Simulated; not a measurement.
# Rb3Sb2O7, PBE: a self-consistent calculation at fixed positions

Program: an electronic-structure code (development build), plane waves with its own PAW datasets. The cell is a crystal's, with a point defect. It was generated, and needn't be a real material.

## Input

Lengths are in Å, energies in eV and positions fractional. Keys for the starting density, mixing and convergence are left out.

```yaml
crystal:
  lattice:
    - [3.011791, 5.222442, 0.006722]
    - [-2.991634, 5.210804, 0.006655]
    - [-0.006637, -3.468298, 7.344184]
  atoms:
    - { symbol: Rb, position: [0.993429, 0.000329, 0.004263] }
    - { symbol: Rb, position: [0.209167, 0.189909, 0.612991] }
    - { symbol: Rb, position: [0.791759, 0.77354, 0.377544] }
    - { symbol: Sb, position: [0.384765, 0.411573, 0.221377] }
    - { symbol: Sb, position: [0.587579, 0.600946, 0.786011] }
    - { symbol: O, position: [0.290899, 0.750853, 0.306174] }
    - { symbol: O, position: [0.276758, 0.269214, 0.300094] }
    - { symbol: O, position: [0.746994, 0.235102, 0.700142] }
    - { symbol: O, position: [0.227873, 0.716001, 0.682821] }
    - { symbol: O, position: [0.717038, 0.728687, 0.694326] }
    - { symbol: O, position: [0.323521, 0.323364, 0.97121] }
    - { symbol: O, position: [0.670099, 0.669678, 0.014819] }
kpoints:
  mp_grid: { grid: [4, 4, 3], shift: [0.0, 0.5, 0.5] }
magnetization:
  spin_polarized: false
scf:
  occupations: { method: fermi_dirac }
  lower_state_search: "off"
hamiltonian:
  pseudopotentials: { kind: paw }
  xc: pbe
total_charge: -1
basis:
  ecutwfc: 420
```

## Result

- Free energy: -26731.4787 eV per cell, -2227.6232 eV per atom (its zero depends on the PAW datasets)
- Energy extrapolated to zero smearing: -26731.3939 eV per cell
- Valence electrons: 100
- k-points at the start of the run: 24
- Spin: not polarised

Electrons near each atom are the smooth valence density's integral over a sphere (radii in Å: Rb 1.40, Sb 1.40, O 0.95). The spheres may overlap, only waves up to 11 Å⁻¹ are summed, and the values aren't ionic charges.

| Atom | Electrons |
|---|---|
| Rb 1 | 7.50 |
| Rb 2 | 7.51 |
| Rb 3 | 7.51 |
| Sb 4 | 14.80 |
| Sb 5 | 15.06 |
| O 6 | 5.77 |
| O 7 | 5.84 |
| O 8 | 5.67 |
| O 9 | 5.68 |
| O 10 | 5.75 |
| O 11 | 5.65 |
| O 12 | 5.88 |

Long-wave Fourier components of the smooth valence density, as its integral over the cell times exp(-iG·r), in electrons:

| h k l | d, Å | Re | Im |
|---|---|---|---|
| 0 0 1 | 7.349 | 3.21 | 5.47 |
| 1 0 0 | 5.074 | -17.0 | -6.87 |
| 1 1 -1 | 5.074 | -16.4 | -6.30 |
| 0 1 0 | 5.058 | -16.8 | 6.69 |
| 1 1 0 | 4.720 | 2.22 | -0.08 |
| 1 0 -1 | 4.710 | 15.3 | 2.46 |
| 0 1 -1 | 4.697 | 3.62 | -2.67 |
| 1 0 1 | 3.789 | -22.1 | 2.94 |
| 1 1 -2 | 3.784 | -11.2 | 2.21 |
| 0 1 1 | 3.783 | -11.6 | -1.78 |
| 0 0 2 | 3.674 | -21.8 | -2.56 |
| 1 1 1 | 3.372 | 23.9 | 5.48 |
| 1 0 -2 | 3.364 | 19.5 | 6.94 |
| 0 1 -2 | 3.360 | 23.9 | -2.00 |

This state isn't known to be the ground state.
